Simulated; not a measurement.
# TeNi3O6, r2SCAN: a self-consistent calculation at fixed positions

Program: an electronic-structure code (development build), plane waves with its own PAW datasets. The cell is strained, with displaced atoms. It was generated, and needn't be a real material.

## Input

Lengths are in Å, energies in eV and positions fractional. Keys for the starting density, mixing and convergence are left out.

```yaml
crystal:
  lattice:
    - [5.199565, -0.019843, 0.007669]
    - [-2.616967, 4.577924, 0.008294]
    - [-2.59862, 1.545172, 4.67496]
  atoms:
    - { symbol: Te, position: [0.146623, 0.849327, 0.452194] }
    - { symbol: Ni, position: [0.635279, 0.347252, 0.941429] }
    - { symbol: Ni, position: [0.332822, 0.635541, 0.053075] }
    - { symbol: O, position: [0.433266, 0.231181, 0.248089] }
    - { symbol: O, position: [0.74376, 0.931769, 0.25019] }
    - { symbol: O, position: [0.06803, 0.554493, 0.25587] }
    - { symbol: Ni, position: [0.856723, 0.157317, 0.54788] }
    - { symbol: O, position: [0.551375, 0.762282, 0.73543] }
    - { symbol: O, position: [0.250769, 0.059041, 0.757954] }
    - { symbol: O, position: [0.945073, 0.439926, 0.766947] }
kpoints:
  mp_grid: { grid: [4, 4, 4], shift: [0.0, 0.5, 0.0] }
magnetization:
  spin_polarized: false
scf:
  occupations: { method: cold, width: 0.1714 }
  lower_state_search: "off"
hamiltonian:
  pseudopotentials: { kind: paw }
  xc: r2scan
basis:
  ecutwfc: 500
```

## Result

- Free energy: -27933.9360 eV per cell, -2793.3936 eV per atom (its zero depends on the PAW datasets)
- Energy extrapolated to zero smearing: -27933.9373 eV per cell
- Valence electrons: 106
- k-points at the start of the run: 32
- Spin: not polarised

Electrons near each atom are the smooth valence density's integral over a sphere (radii in Å: Te 1.40, Ni 1.38, O 0.95). The spheres may overlap, only waves up to 11 Å⁻¹ are summed, and the values aren't ionic charges.

| Atom | Electrons |
|---|---|
| Te 1 | 14.38 |
| Ni 2 | 17.58 |
| Ni 3 | 17.71 |
| O 4 | 5.69 |
| O 5 | 5.65 |
| O 6 | 5.66 |
| Ni 7 | 17.62 |
| O 8 | 5.64 |
| O 9 | 5.63 |
| O 10 | 5.63 |

Long-wave Fourier components of the smooth valence density, as its integral over the cell times exp(-iG·r), in electrons:

| h k l | d, Å | Re | Im |
|---|---|---|---|
| 0 0 1 | 4.675 | 3.09 | 1.57 |
| 0 1 0 | 4.336 | -2.81 | -4.25 |
| 1 -1 -1 | 4.314 | -3.11 | -3.80 |
| 1 0 0 | 4.295 | -1.50 | 0.13 |
| 0 1 1 | 3.837 | -19.3 | 2.40 |
| 1 -1 0 | 3.807 | -19.7 | 3.97 |
| 1 0 -1 | 3.781 | -18.7 | -4.61 |
| 0 1 -1 | 2.774 | -36.8 | 1.55 |
| 1 0 1 | 2.774 | -36.1 | -4.90 |
| 1 -1 -2 | 2.773 | -36.6 | 3.10 |
| 1 -2 -1 | 2.636 | 36.4 | 0.28 |
| 1 1 0 | 2.619 | 32.8 | 2.78 |
| 2 -1 -1 | 2.600 | 32.9 | 2.81 |
| 0 1 2 | 2.396 | 1.04 | -5.15 |

This state isn't known to be the ground state.
